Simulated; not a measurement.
# Ge8Li4Ca3, r2SCAN: a self-consistent calculation at fixed positions

Program: an electronic-structure code (development build), plane waves with its own PAW datasets. The cell is a crystal's, with a point defect. It was generated, and needn't be a real material.

## Input

Lengths are in Å, energies in eV and positions fractional. Keys for the starting density, mixing and convergence are left out.

```yaml
crystal:
  lattice:
    - [7.89214, 0.000766, 0.000343]
    - [0.000373, 3.853288, -0.00017]
    - [0.000458, -0.000467, 10.554911]
  atoms:
    - { symbol: Ge, position: [0.663214, 0.237207, 0.672047] }
    - { symbol: Ge, position: [0.838005, 0.720208, 0.176196] }
    - { symbol: Ge, position: [0.16016, 0.229488, 0.827163] }
    - { symbol: Ge, position: [0.334192, 0.735783, 0.328029] }
    - { symbol: Li, position: [0.003332, 0.226978, 0.596519] }
    - { symbol: Li, position: [0.520463, 0.771343, 0.124309] }
    - { symbol: Li, position: [0.507373, 0.250187, 0.893955] }
    - { symbol: Li, position: [0.024167, 0.820322, 0.388439] }
    - { symbol: Ge, position: [0.221808, 0.316958, 0.449116] }
    - { symbol: Ge, position: [0.262115, 0.806463, 0.935308] }
    - { symbol: Ge, position: [0.730675, 0.253183, 0.067382] }
    - { symbol: Ge, position: [0.779758, 0.768264, 0.5715] }
    - { symbol: Ca, position: [0.13488, 0.255367, 0.127437] }
    - { symbol: Ca, position: [0.361501, 0.798156, 0.636723] }
    - { symbol: Ca, position: [0.616298, 0.229727, 0.374153] }
kpoints:
  mp_grid: { grid: [3, 5, 2], shift: [0.5, 0.5, 0.5] }
magnetization:
  spin_polarized: false
scf:
  occupations: { method: fermi_dirac }
  lower_state_search: "off"
hamiltonian:
  pseudopotentials: { kind: paw }
  xc: r2scan
basis:
  ecutwfc: 500
```

## Result

- Free energy: -40713.3911 eV per cell, -2714.2261 eV per atom (its zero depends on the PAW datasets)
- Energy extrapolated to zero smearing: -40713.3174 eV per cell
- Valence electrons: 154
- k-points at the start of the run: 15
- Spin: not polarised

Electrons near each atom are the smooth valence density's integral over a sphere (radii in Å: Ge 1.40, Li 1.40, Ca 1.40). The spheres may overlap, only waves up to 11 Å⁻¹ are summed, and the values aren't ionic charges.

| Atom | Electrons |
|---|---|
| Ge 1 | 13.09 |
| Ge 2 | 13.13 |
| Ge 3 | 13.12 |
| Ge 4 | 13.18 |
| Li 5 | 2.93 |
| Li 6 | 2.86 |
| Li 7 | 2.76 |
| Li 8 | 2.90 |
| Ge 9 | 13.23 |
| Ge 10 | 13.26 |
| Ge 11 | 13.06 |
| Ge 12 | 13.13 |
| Ca 13 | 8.46 |
| Ca 14 | 8.44 |
| Ca 15 | 8.46 |

Long-wave Fourier components of the smooth valence density, as its integral over the cell times exp(-iG·r), in electrons:

| h k l | d, Å | Re | Im |
|---|---|---|---|
| 0 0 1 | 10.555 | -7.08 | -5.45 |
| 1 0 0 | 7.892 | -3.81 | -7.61 |
| 1 0 1 | 6.321 | 14.7 | -6.18 |
| 1 0 -1 | 6.320 | 4.72 | 0.09 |
| 0 0 2 | 5.277 | 6.48 | -9.91 |
| 1 0 2 | 4.387 | 51.9 | -6.95 |
| 1 0 -2 | 4.387 | -47.7 | 3.20 |
| 2 0 0 | 3.946 | -55.6 | -9.30 |
| 0 1 0 | 3.853 | 3.79 | -6.85 |
| 2 0 1 | 3.696 | 13.8 | -6.74 |
| 2 0 -1 | 3.696 | -15.3 | -3.50 |
| 0 1 -1 | 3.620 | -9.68 | -13.4 |
| 0 1 1 | 3.619 | 16.5 | 3.62 |
| 0 0 3 | 3.518 | 2.89 | -2.53 |

This state isn't known to be the ground state.
